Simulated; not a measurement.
# TbP, r2SCAN: a self-consistent calculation at fixed positions

Program: an electronic-structure code (development build), plane waves with its own PAW datasets. The cell is a crystal's, with a point defect. It was generated, and needn't be a real material.

## Input

Lengths are in Å, energies in eV and positions fractional. Keys for the starting density, mixing and convergence are left out.

```yaml
crystal:
  lattice:
    - [0.041862, 2.880717, 2.856465]
    - [2.843196, 0.066904, 2.831423]
    - [2.926155, 2.938635, -0.016056]
  atoms:
    - { symbol: Tb, position: [0.960098, 0.979637, 0.057836] }
    - { symbol: P, position: [0.464576, 0.530767, 0.388658] }
kpoints:
  mp_grid: { grid: [6, 6, 5], shift: [0.5, 0.5, 0.5] }
magnetization:
  spin_polarized: false
scf:
  occupations: { method: fermi_dirac, width: 0.1083 }
  lower_state_search: standard
hamiltonian:
  pseudopotentials: { kind: paw }
  xc: r2scan
basis:
  ecutwfc: 500
```

## Result

- Free energy: -10712.9241 eV per cell, -5356.4621 eV per atom (its zero depends on the PAW datasets)
- Energy extrapolated to zero smearing: -10712.9140 eV per cell
- Valence electrons: 24
- k-points at the start of the run: 90
- Spin: not polarised

Electrons near each atom are the smooth valence density's integral over a sphere (radii in Å: Tb 1.40, P 1.39). The spheres may overlap, only waves up to 11 Å⁻¹ are summed, and the values aren't ionic charges.

| Atom | Electrons |
|---|---|
| Tb 1 | 16.92 |
| P 2 | 4.79 |

Long-wave Fourier components of the smooth valence density, as its integral over the cell times exp(-iG·r), in electrons:

| h k l | d, Å | Re | Im |
|---|---|---|---|
| 0 0 1 | 3.367 | 9.93 | -6.04 |
| 1 1 1 | 3.341 | 10.8 | -1.40 |
| 1 0 0 | 3.278 | 9.74 | 2.57 |
| 0 1 0 | 3.240 | 9.98 | 2.00 |
| 1 0 1 | 2.874 | 12.0 | 0.14 |
| 0 1 1 | 2.861 | 12.3 | -1.73 |
| 1 1 0 | 2.852 | 12.0 | 4.14 |
| 1 1 2 | 2.074 | 7.55 | -2.33 |
| 1 0 -1 | 2.035 | 6.69 | 4.35 |
| 2 1 1 | 2.028 | 7.65 | 2.29 |
| 0 1 -1 | 2.021 | 7.00 | 3.40 |
| 1 2 1 | 2.006 | 7.82 | 1.24 |
| 1 -1 0 | 1.985 | 7.67 | 1.02 |
| 0 1 2 | 1.753 | 5.29 | -3.55 |

This state isn't known to be the ground state.
